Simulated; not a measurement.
# Rh4Sr2, a composed functional: a self-consistent calculation at fixed positions

Program: an electronic-structure code (development build), plane waves with its own PAW datasets. The cell matches entry 1523824 of the Crystallography Open Database, at 0.986 times its volume per atom.

## Input

Lengths are in Å, energies in eV and positions fractional. Keys for the starting density, mixing and convergence are left out.

```yaml
crystal:
  lattice:
    - [0.0, 3.829383, 3.829383]
    - [3.829383, 0.0, 3.829383]
    - [3.829383, 3.829383, 0.0]
  atoms:
    - { symbol: Rh, position: [0.625, 0.625, 0.625] }
    - { symbol: Rh, position: [0.125, 0.625, 0.625] }
    - { symbol: Rh, position: [0.625, 0.625, 0.125] }
    - { symbol: Rh, position: [0.625, 0.125, 0.625] }
    - { symbol: Sr, position: [0.0, 0.0, 0.0] }
    - { symbol: Sr, position: [0.25, 0.25, 0.25] }
kpoints:
  mp_grid: { grid: [4, 4, 4], shift: [0.0, 0.0, 0.0] }
magnetization:
  spin_polarized: false
scf:
  occupations: { method: fermi_dirac, width: 0.0726 }
  lower_state_search: "off"
hamiltonian:
  pseudopotentials: { kind: paw }
  xc: { exchange: r2scan, correlation: pbe }
basis:
  ecutwfc: 500
```

## Result

- Free energy: -32769.6398 eV per cell, -5461.6066 eV per atom (its zero depends on the PAW datasets)
- Energy extrapolated to zero smearing: -32769.5886 eV per cell
- Valence electrons: 88
- k-points at the start of the run: 8
- Spin: not polarised

Electrons near each atom are the smooth valence density's integral over a sphere (radii in Å: Rh 1.40, Sr 1.40). The spheres may overlap, only waves up to 11 Å⁻¹ are summed, and the values aren't ionic charges.

| Atom | Electrons |
|---|---|
| Rh 1 | 16.33 |
| Rh 2 | 16.33 |
| Rh 3 | 16.33 |
| Rh 4 | 16.33 |
| Sr 5 | 8.21 |
| Sr 6 | 8.21 |

Long-wave Fourier components of the smooth valence density, as its integral over the cell times exp(-iG·r), in electrons:

| h k l | d, Å | Re | Im |
|---|---|---|---|
| 0 1 0 | 4.422 | -12.6 | 12.6 |
| 1 0 0 | 4.422 | -12.6 | 12.6 |
| 1 1 1 | 4.422 | -12.6 | -12.6 |
| 0 0 1 | 4.422 | -12.6 | 12.6 |
| 1 -1 0 | 2.708 | 7.91 | 0.00 |
| 0 1 -1 | 2.708 | 7.91 | 0.00 |
| 1 0 -1 | 2.708 | 7.91 | 0.00 |
| 1 2 1 | 2.708 | 7.91 | 0.00 |
| 2 1 1 | 2.708 | 7.91 | 0.00 |
| 1 1 2 | 2.708 | 7.91 | 0.00 |
| 0 2 1 | 2.309 | 14.8 | 14.8 |
| 1 2 0 | 2.309 | 14.8 | 14.8 |
| 1 -1 1 | 2.309 | 14.8 | -14.8 |
| 1 -1 -1 | 2.309 | 14.8 | 14.8 |

This state isn't known to be the ground state.
